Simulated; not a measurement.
# Li2Co4S6, a composed functional: a self-consistent calculation at fixed positions

Program: an electronic-structure code (development build), plane waves with its own PAW datasets. The cell is a known structure type with other elements put in, at an estimated volume. It was generated, and needn't be a real material.

## Input

Lengths are in Å, energies in eV and positions fractional. Keys for the starting density, mixing and convergence are left out.

```yaml
crystal:
  lattice:
    - [4.139922, 5.048126, 0.0]
    - [4.139922, -5.048126, 0.0]
    - [0.0, 0.0, -4.889672]
  atoms:
    - { symbol: Li, position: [0.6687, 0.3313, 0.75] }
    - { symbol: Li, position: [0.3313, 0.6687, 0.25] }
    - { symbol: Co, position: [0.8527, 0.8527, 0.0] }
    - { symbol: Co, position: [0.1473, 0.1473, 0.5] }
    - { symbol: Co, position: [0.1473, 0.1473, 0.0] }
    - { symbol: Co, position: [0.8527, 0.8527, 0.5] }
    - { symbol: S, position: [0.1178, 0.8822, 0.75] }
    - { symbol: S, position: [0.8822, 0.1178, 0.25] }
    - { symbol: S, position: [0.6109, 0.8361, 0.75] }
    - { symbol: S, position: [0.3891, 0.1639, 0.25] }
    - { symbol: S, position: [0.8361, 0.6109, 0.25] }
    - { symbol: S, position: [0.1639, 0.3891, 0.75] }
kpoints:
  mp_grid: { grid: [3, 3, 4], shift: [0.0, 0.0, 0.5] }
magnetization:
  spin_polarized: false
scf:
  occupations: { method: fermi_dirac }
  lower_state_search: "off"
hamiltonian:
  pseudopotentials: { kind: paw }
  xc: { exchange: r2scan, correlation: pbesol }
basis:
  ecutwfc: 500
```

## Result

- Free energy: -26408.9942 eV per cell, -2200.7495 eV per atom (its zero depends on the PAW datasets)
- Energy extrapolated to zero smearing: -26408.8518 eV per cell
- Valence electrons: 110
- k-points at the start of the run: 8
- Spin: not polarised

Electrons near each atom are the smooth valence density's integral over a sphere (radii in Å: Li 1.40, Co 1.39, S 1.32). The spheres may overlap, only waves up to 11 Å⁻¹ are summed, and the values aren't ionic charges.

| Atom | Electrons |
|---|---|
| Li 1 | 2.18 |
| Li 2 | 2.18 |
| Co 3 | 18.17 |
| Co 4 | 18.17 |
| Co 5 | 18.17 |
| Co 6 | 18.17 |
| S 7 | 5.98 |
| S 8 | 5.98 |
| S 9 | 5.83 |
| S 10 | 5.83 |
| S 11 | 5.83 |
| S 12 | 5.83 |

Long-wave Fourier components of the smooth valence density, as its integral over the cell times exp(-iG·r), in electrons:

| h k l | d, Å | Re | Im |
|---|---|---|---|
| 0 1 0 | 6.402 | 40.3 | 0.00 |
| 1 0 0 | 6.402 | 40.3 | 0.00 |
| 1 -1 0 | 5.048 | 61.6 | 0.00 |
| 1 1 0 | 4.140 | -19.0 | 0.00 |
| 0 1 1 | 3.886 | -3.13 | 0.00 |
| 0 1 -1 | 3.886 | 3.13 | 0.00 |
| 1 0 1 | 3.886 | 3.13 | 0.00 |
| 1 0 -1 | 3.886 | -3.13 | 0.00 |
| 1 -1 1 | 3.512 | -3.51 | 0.00 |
| 1 -1 -1 | 3.512 | 3.51 | 0.00 |
| 0 2 0 | 3.201 | -17.4 | 0.00 |
| 2 0 0 | 3.201 | -17.4 | 0.00 |
| 1 -2 0 | 3.118 | 32.0 | 0.00 |
| 2 -1 0 | 3.118 | 32.0 | 0.00 |

This state isn't known to be the ground state.
